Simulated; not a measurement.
# Eu2N2, r2SCAN: a self-consistent calculation at fixed positions

Program: an electronic-structure code (development build), plane waves with its own PAW datasets. The cell is a slab in vacuum. It was generated, and needn't be a real material.

## Input

Lengths are in Å, energies in eV and positions fractional. Keys for the starting density, mixing and convergence are left out.

```yaml
crystal:
  lattice:
    - [3.641218, 0.0, 0.0]
    - [1.823442, 6.048441, 0.0]
    - [0.0, 0.0, 19.3353633]
  atoms:
    - { symbol: Eu, position: [0.068939, 0.118894, 0.43960902] }
    - { symbol: Eu, position: [0.358253, 0.565053, 0.51605829] }
    - { symbol: "N", position: [0.718318, 0.844482, 0.47873679] }
    - { symbol: "N", position: [0.981304, 0.297874, 0.56039099] }
kpoints:
  mp_grid: { grid: [5, 3, 1], shift: [0.5, 0.0, 0.0] }
magnetization:
  spin_polarized: false
scf:
  occupations: { method: gaussian, width: 0.0956 }
hamiltonian:
  pseudopotentials: { kind: paw }
  xc: r2scan
efield:
  axis: 3
  dipole_correction: true
basis:
  ecutwfc: 500
```

## Result

- Free energy: -18313.6648 eV per cell, -4578.4162 eV per atom (its zero depends on the PAW datasets)
- Energy extrapolated to zero smearing: -18313.6564 eV per cell
- Valence electrons: 44
- k-points at the start of the run: 8
- Spin: not polarised

Electrons near each atom are the smooth valence density's integral over a sphere (radii in Å: Eu 1.40, N 1.02). The spheres may overlap, only waves up to 11 Å⁻¹ are summed, and the values aren't ionic charges.

| Atom | Electrons |
|---|---|
| Eu 1 | 14.68 |
| Eu 2 | 14.59 |
| N 3 | 4.56 |
| N 4 | 4.44 |

Long-wave Fourier components of the smooth valence density, as its integral over the cell times exp(-iG·r), in electrons:

| h k l | d, Å | Re | Im |
|---|---|---|---|
| 0 0 1 | 19.335 | -41.7 | -3.22 |
| 0 0 2 | 9.668 | 35.3 | 5.53 |
| 0 0 3 | 6.445 | -26.4 | -6.44 |
| 0 1 0 | 6.048 | -1.27 | -4.62 |
| 0 1 1 | 5.773 | 0.16 | -2.24 |
| 0 1 -1 | 5.773 | 3.49 | 9.49 |
| 0 1 2 | 5.128 | -0.32 | 9.76 |
| 0 1 -2 | 5.128 | -6.31 | -11.6 |
| 0 0 4 | 4.834 | 17.0 | 5.89 |
| 0 1 3 | 4.410 | 1.59 | -16.5 |
| 0 1 -3 | 4.410 | 9.10 | 11.1 |
| 0 0 5 | 3.867 | -8.50 | -4.19 |
| 0 1 4 | 3.776 | -3.50 | 21.3 |
| 0 1 -4 | 3.776 | -11.2 | -8.48 |

A later search on this cell and these settings reached a state 7.0 meV per atom lower, so the state above isn't the ground state.
